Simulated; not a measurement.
# Sr10H10I10, LDA: a self-consistent calculation at fixed positions

Program: an electronic-structure code (development build), plane waves with its own PAW datasets. The cell is a slab in vacuum. It was generated, and needn't be a real material.

## Input

Lengths are in Å, energies in eV and positions fractional. Keys for the starting density, mixing and convergence are left out.

```yaml
crystal:
  lattice:
    - [8.121472, 0.0, 0.0]
    - [0.002695, 4.210893, 0.0]
    - [0.0, 0.0, 32.593438]
  atoms:
    - { symbol: Sr, position: [0.199113, 0.983678, 0.093079] }
    - { symbol: Sr, position: [0.191093, 0.026547, 0.231366] }
    - { symbol: Sr, position: [0.211102, 0.990972, 0.359561] }
    - { symbol: Sr, position: [0.207211, 0.00806, 0.485127] }
    - { symbol: Sr, position: [0.210108, 0.033569, 0.61599] }
    - { symbol: Sr, position: [0.788896, 0.521849, 0.035345] }
    - { symbol: Sr, position: [0.813026, 0.501963, 0.164969] }
    - { symbol: Sr, position: [0.797911, 0.58285, 0.291608] }
    - { symbol: Sr, position: [0.801428, 0.492893, 0.423066] }
    - { symbol: Sr, position: [0.76731, 0.564315, 0.549689] }
    - { symbol: H, position: [0.023533, 0.991259, 0.032403] }
    - { symbol: H, position: [0.981925, 0.995445, 0.165004] }
    - { symbol: H, position: [0.998169, 0.027844, 0.302445] }
    - { symbol: H, position: [0.008423, 0.952253, 0.427735] }
    - { symbol: H, position: [0.002734, 0.038889, 0.560161] }
    - { symbol: H, position: [0.007824, 0.48394, 0.09409] }
    - { symbol: H, position: [0.015823, 0.519098, 0.224197] }
    - { symbol: H, position: [0.013299, 0.532078, 0.351098] }
    - { symbol: H, position: [0.003907, 0.57418, 0.480494] }
    - { symbol: H, position: [0.992614, 0.559967, 0.618661] }
    - { symbol: I, position: [0.696361, 0.017148, 0.097275] }
    - { symbol: I, position: [0.701399, 0.0098, 0.230725] }
    - { symbol: I, position: [0.720906, 0.969483, 0.364158] }
    - { symbol: I, position: [0.719328, 0.028615, 0.490702] }
    - { symbol: I, position: [0.668703, 0.000224, 0.623908] }
    - { symbol: I, position: [0.269783, 0.535099, 0.026305] }
    - { symbol: I, position: [0.315054, 0.494893, 0.162649] }
    - { symbol: I, position: [0.312376, 0.455219, 0.284696] }
    - { symbol: I, position: [0.320936, 0.557916, 0.417028] }
    - { symbol: I, position: [0.281976, 0.531191, 0.551238] }
kpoints:
  mp_grid: { grid: [3, 4, 1], shift: [0.0, 0.0, 0.0] }
magnetization:
  spin_polarized: false
scf:
  occupations: { method: fermi_dirac, width: 0.0535 }
  lower_state_search: "off"
hamiltonian:
  pseudopotentials: { kind: paw }
  xc: lda
basis:
  ecutwfc: 420
```

## Result

- Free energy: -108183.7442 eV per cell, -3606.1248 eV per atom (its zero depends on the PAW datasets)
- Energy extrapolated to zero smearing: -108183.7442 eV per cell
- Valence electrons: 280
- k-points at the start of the run: 7
- Spin: not polarised

Electrons near each atom are the smooth valence density's integral over a sphere (radii in Å: Sr 1.40, H 0.66, I 1.40). The spheres may overlap, only waves up to 11 Å⁻¹ are summed, and the values aren't ionic charges.

| Atom | Electrons |
|---|---|
| Sr 1 | 8.07 |
| Sr 2 | 8.15 |
| Sr 3 | 8.11 |
| Sr 4 | 8.08 |
| Sr 5 | 8.02 |
| Sr 6 | 8.02 |
| Sr 7 | 8.06 |
| Sr 8 | 8.13 |
| Sr 9 | 8.14 |
| Sr 10 | 8.10 |
| H 11 | 0.56 |
| H 12 | 0.60 |
| H 13 | 0.59 |
| H 14 | 0.59 |
| H 15 | 0.58 |
| H 16 | 0.59 |
| H 17 | 0.60 |
| H 18 | 0.58 |
| H 19 | 0.59 |
| H 20 | 0.55 |
| I 21 | 15.22 |
| I 22 | 15.25 |
| I 23 | 15.27 |
| I 24 | 15.29 |
| I 25 | 15.11 |
| I 26 | 15.15 |
| I 27 | 15.18 |
| I 28 | 15.26 |
| I 29 | 15.26 |
| I 30 | 15.24 |

Long-wave Fourier components of the smooth valence density, as the integral over the cell of the density times exp(-iG·r), in electrons:

| h k l | d, Å | Re | Im |
|---|---|---|---|
| 0 0 1 | 32.593 | -55.2 | -108 |
| 0 0 2 | 16.297 | 32.1 | -43.3 |
| 0 0 3 | 10.864 | -4.85 | -0.59 |
| 0 0 4 | 8.148 | -6.38 | -27.0 |
| 1 0 0 | 8.121 | -12.9 | -0.07 |
| 1 0 1 | 7.880 | 3.77 | -5.45 |
| 1 0 -1 | 7.880 | 7.22 | -10.5 |
| 1 0 2 | 7.269 | 4.85 | -0.98 |
| 1 0 -2 | 7.269 | -0.19 | -10.5 |
| 0 0 5 | 6.519 | 18.0 | -20.0 |
| 1 0 3 | 6.505 | 3.14 | -6.03 |
| 1 0 -3 | 6.505 | -4.14 | 0.33 |
| 1 0 4 | 5.752 | 1.19 | -13.1 |
| 1 0 -4 | 5.752 | 10.9 | -8.62 |

This state isn't known to be the ground state.
